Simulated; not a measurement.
# F6Rb2Ca2, a composed functional: a self-consistent calculation at fixed positions

Program: an electronic-structure code (development build), plane waves with its own PAW datasets. The cell is a known structure type with other elements put in, at an estimated volume, with no exact symmetry. It was generated, and needn't be a real material.

## Input

Lengths are in Å, energies in eV and positions fractional. Keys for the starting density, mixing and convergence are left out.

```yaml
crystal:
  lattice:
    - [9.15954408, -0.16129038, -0.09296838]
    - [-0.08064469, 4.40108557, -0.05301284]
    - [-0.04648419, -0.05301284, 4.64341044]
  atoms:
    - { symbol: F, position: [0.000978, 0.479951, 0.515573] }
    - { symbol: F, position: [0.494888, 0.48961, 0.492844] }
    - { symbol: F, position: [0.248135, 0.987202, 0.527159] }
    - { symbol: F, position: [0.751385, 0.011059, 0.512885] }
    - { symbol: F, position: [0.254137, 0.512809, 0.006355] }
    - { symbol: F, position: [0.743233, 0.494015, 0.009578] }
    - { symbol: Rb, position: [0.004192, 0.00691, 0.011872] }
    - { symbol: Rb, position: [0.496058, 0.007402, 0.978323] }
    - { symbol: Ca, position: [0.247719, 0.506374, 0.509701] }
    - { symbol: Ca, position: [0.751984, 0.483646, 0.494111] }
kpoints:
  mp_grid: { grid: [2, 4, 4], shift: [0.5, 0.0, 0.0] }
magnetization:
  spin_polarized: false
scf:
  occupations: { method: fermi_dirac }
  lower_state_search: "off"
hamiltonian:
  pseudopotentials: { kind: paw }
  xc: { exchange: { slater: 0.33, pbe: 0.67 }, correlation: pbesol }
basis:
  ecutwfc: 420
```

## Result

- Free energy: -14883.7457 eV per cell, -1488.3746 eV per atom (its zero depends on the PAW datasets)
- Energy extrapolated to zero smearing: -14883.7457 eV per cell
- Valence electrons: 80
- k-points at the start of the run: 16
- Spin: not polarised

Electrons near each atom are the smooth valence density's integral over a sphere (radii in Å: F 0.96, Rb 1.40, Ca 1.40). The spheres may overlap, only waves up to 11 Å⁻¹ are summed, and the values aren't ionic charges.

| Atom | Electrons |
|---|---|
| F 1 | 6.68 |
| F 2 | 6.68 |
| F 3 | 6.70 |
| F 4 | 6.70 |
| F 5 | 6.68 |
| F 6 | 6.68 |
| Rb 7 | 7.43 |
| Rb 8 | 7.43 |
| Ca 9 | 8.66 |
| Ca 10 | 8.65 |

Long-wave Fourier components of the smooth valence density, as the integral over the cell of the density times exp(-iG·r), in electrons:

| h k l | d, Å | Re | Im |
|---|---|---|---|
| 1 0 0 | 9.154 | -0.12 | -0.68 |
| 0 0 1 | 4.642 | -15.3 | 1.89 |
| 2 0 0 | 4.577 | -15.3 | 0.04 |
| 0 1 0 | 4.398 | -15.2 | -1.87 |
| 1 0 -1 | 4.175 | -2.09 | 0.13 |
| 1 0 1 | 4.106 | 0.68 | -0.38 |
| 1 -1 0 | 4.022 | -2.23 | 0.35 |
| 1 1 0 | 3.909 | 3.02 | -0.38 |
| 2 0 -1 | 3.293 | 9.70 | -0.02 |
| 0 1 -1 | 3.232 | 9.52 | -0.60 |
| 2 -1 0 | 3.230 | 9.51 | 1.32 |
| 2 0 1 | 3.226 | 9.42 | -0.88 |
| 0 1 1 | 3.155 | 9.20 | 3.09 |
| 2 1 0 | 3.115 | 9.09 | -1.55 |

This state isn't known to be the ground state.
